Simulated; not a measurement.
# Rh3Ta, PBE: a self-consistent calculation at fixed positions

Program: an electronic-structure code (development build), plane waves with its own PAW datasets. The cell matches entry 1537859 of the Crystallography Open Database, at 0.989 times its volume per atom.

## Input

Lengths are in Å, energies in eV and positions fractional. Keys for the starting density, mixing and convergence are left out.

```yaml
crystal:
  lattice:
    - [3.845313, 0.0, 0.0]
    - [0.0, 3.845313, 0.0]
    - [0.0, 0.0, 3.845313]
  atoms:
    - { symbol: Rh, position: [0.0, 0.5, 0.5] }
    - { symbol: Rh, position: [0.5, 0.0, 0.5] }
    - { symbol: Rh, position: [0.5, 0.5, 0.0] }
    - { symbol: Ta, position: [0.0, 0.0, 0.0] }
kpoints:
  mp_grid: { grid: [5, 5, 5], shift: [0.5, 0.5, 0.5] }
magnetization:
  spin_polarized: false
scf:
  occupations: { method: fermi_dirac }
  lower_state_search: "off"
hamiltonian:
  pseudopotentials: { kind: paw }
  xc: pbe
basis:
  ecutwfc: 420
```

## Result

- Free energy: -29143.3115 eV per cell, -7285.8279 eV per atom (its zero depends on the PAW datasets)
- Energy extrapolated to zero smearing: -29143.2709 eV per cell
- Valence electrons: 64
- k-points at the start of the run: 10
- Spin: not polarised

Electrons near each atom are the smooth valence density's integral over a sphere (radii in Å: Rh 1.40, Ta 1.40). The spheres may overlap, only waves up to 11 Å⁻¹ are summed, and the values aren't ionic charges.

| Atom | Electrons |
|---|---|
| Rh 1 | 16.58 |
| Rh 2 | 16.58 |
| Rh 3 | 16.58 |
| Ta 4 | 11.36 |

Long-wave Fourier components of the smooth valence density, as its integral over the cell times exp(-iG·r), in electrons:

| h k l | d, Å | Re | Im |
|---|---|---|---|
| 0 0 1 | 3.845 | -4.37 | 0.00 |
| 0 1 0 | 3.845 | -4.37 | 0.00 |
| 1 0 0 | 3.845 | -4.37 | 0.00 |
| 0 1 1 | 2.719 | -4.02 | 0.00 |
| 0 1 -1 | 2.719 | -4.02 | 0.00 |
| 1 0 1 | 2.719 | -4.02 | 0.00 |
| 1 0 -1 | 2.719 | -4.02 | 0.00 |
| 1 1 0 | 2.719 | -4.02 | 0.00 |
| 1 -1 0 | 2.719 | -4.02 | 0.00 |
| 1 1 1 | 2.220 | 27.3 | 0.00 |
| 1 1 -1 | 2.220 | 27.3 | 0.00 |
| 1 -1 1 | 2.220 | 27.3 | 0.00 |
| 1 -1 -1 | 2.220 | 27.3 | 0.00 |
| 0 0 2 | 1.923 | 21.8 | 0.00 |

This state isn't known to be the ground state.
